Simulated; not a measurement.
# La8Pb4Zn20, r2SCAN: a self-consistent calculation at fixed positions

Program: an electronic-structure code (development build), plane waves with its own PAW datasets. The cell is strained, with displaced atoms. It was generated, and needn't be a real material.

## Input

Lengths are in Å, energies in eV and positions fractional. Keys for the starting density, mixing and convergence are left out.

```yaml
crystal:
  lattice:
    - [9.084348, 0.302068, -0.302192]
    - [1.991942, -8.556027, -0.113121]
    - [4.846426, 0.110098, -9.540823]
  atoms:
    - { symbol: La, position: [0.026755, 0.411985, 0.748451] }
    - { symbol: La, position: [0.530043, 0.422537, 0.750351] }
    - { symbol: La, position: [0.477636, 0.582433, 0.248621] }
    - { symbol: La, position: [0.977864, 0.589791, 0.250509] }
    - { symbol: La, position: [0.005415, 0.000525, 0.992859] }
    - { symbol: La, position: [0.498797, 0.009492, 0.001428] }
    - { symbol: La, position: [0.254127, 0.999534, 0.506662] }
    - { symbol: La, position: [0.747742, 0.005259, 0.494777] }
    - { symbol: Pb, position: [0.345394, 0.115964, 0.755345] }
    - { symbol: Pb, position: [0.841396, 0.119715, 0.755462] }
    - { symbol: Pb, position: [0.152487, 0.893023, 0.246051] }
    - { symbol: Pb, position: [0.650025, 0.897785, 0.244538] }
    - { symbol: Zn, position: [0.144942, 0.620678, 0.891782] }
    - { symbol: Zn, position: [0.640427, 0.633806, 0.894888] }
    - { symbol: Zn, position: [0.219584, 0.362829, 0.394787] }
    - { symbol: Zn, position: [0.711592, 0.375042, 0.391927] }
    - { symbol: Zn, position: [0.347121, 0.371594, 0.108057] }
    - { symbol: Zn, position: [0.850245, 0.368652, 0.105328] }
    - { symbol: Zn, position: [0.295027, 0.633864, 0.607788] }
    - { symbol: Zn, position: [0.788388, 0.631234, 0.604767] }
    - { symbol: Zn, position: [0.183108, 0.303411, 0.988501] }
    - { symbol: Zn, position: [0.674431, 0.321603, 0.978923] }
    - { symbol: Zn, position: [0.07846, 0.690026, 0.483854] }
    - { symbol: Zn, position: [0.583166, 0.686633, 0.489603] }
    - { symbol: Zn, position: [0.316567, 0.678831, 0.018161] }
    - { symbol: Zn, position: [0.816473, 0.688626, 0.014688] }
    - { symbol: Zn, position: [0.397292, 0.31767, 0.522141] }
    - { symbol: Zn, position: [0.902355, 0.309423, 0.522184] }
    - { symbol: Zn, position: [0.418841, 0.789445, 0.749511] }
    - { symbol: Zn, position: [0.930568, 0.792971, 0.750796] }
    - { symbol: Zn, position: [0.064223, 0.214393, 0.25694] }
    - { symbol: Zn, position: [0.58363, 0.216961, 0.241879] }
kpoints:
  mp_grid: { grid: [3, 2, 2], shift: [0.0, 0.5, 0.0] }
magnetization:
  spin_polarized: false
scf:
  occupations: { method: fermi_dirac }
  lower_state_search: "off"
hamiltonian:
  pseudopotentials: { kind: paw }
  xc: r2scan
basis:
  ecutwfc: 500
```

## Result

- Free energy: -164327.8198 eV per cell, -5135.2444 eV per atom (its zero depends on the PAW datasets)
- Energy extrapolated to zero smearing: -164327.5689 eV per cell
- Valence electrons: 384
- k-points at the start of the run: 6
- Spin: not polarised

Electrons near each atom are the smooth valence density's integral over a sphere (radii in Å: La 1.40, Pb 1.40, Zn 1.40). The spheres may overlap, only waves up to 11 Å⁻¹ are summed, and the values aren't ionic charges.

| Atom | Electrons |
|---|---|
| La 1 | 8.18 |
| La 2 | 8.21 |
| La 3 | 8.18 |
| La 4 | 8.17 |
| La 5 | 8.15 |
| La 6 | 8.15 |
| La 7 | 8.11 |
| La 8 | 8.09 |
| Pb 9 | 12.26 |
| Pb 10 | 12.25 |
| Pb 11 | 12.22 |
| Pb 12 | 12.23 |
| Zn 13 | 11.27 |
| Zn 14 | 11.26 |
| Zn 15 | 11.26 |
| Zn 16 | 11.26 |
| Zn 17 | 11.31 |
| Zn 18 | 11.26 |
| Zn 19 | 11.29 |
| Zn 20 | 11.30 |
| Zn 21 | 11.32 |
| Zn 22 | 11.34 |
| Zn 23 | 11.27 |
| Zn 24 | 11.32 |
| Zn 25 | 11.30 |
| Zn 26 | 11.30 |
| Zn 27 | 11.30 |
| Zn 28 | 11.32 |
| Zn 29 | 11.18 |
| Zn 30 | 11.15 |
| Zn 31 | 11.19 |
| Zn 32 | 11.19 |

Long-wave Fourier components of the smooth valence density, as its integral over the cell times exp(-iG·r), in electrons:

| h k l | d, Å | Re | Im |
|---|---|---|---|
| 0 0 1 | 9.374 | 1.77 | 1.67 |
| 0 1 0 | 8.617 | -42.8 | -2.60 |
| 1 0 1 | 8.243 | 0.45 | -0.57 |
| 1 0 0 | 7.856 | -1.03 | -0.25 |
| 1 1 1 | 6.595 | 1.60 | 2.13 |
| 0 1 1 | 6.382 | -25.3 | -1.83 |
| 1 1 0 | 6.353 | 2.62 | -0.84 |
| 0 1 -1 | 6.306 | 25.9 | -0.45 |
| 1 -1 1 | 5.474 | 0.43 | -0.59 |
| 1 -1 0 | 5.379 | 1.57 | 0.05 |
| 1 0 2 | 5.271 | -2.48 | 1.95 |
| 1 0 -1 | 4.973 | -2.24 | 0.39 |
| 1 1 2 | 4.769 | -3.90 | -0.23 |
| 0 0 2 | 4.687 | 15.2 | -2.01 |

This state isn't known to be the ground state.
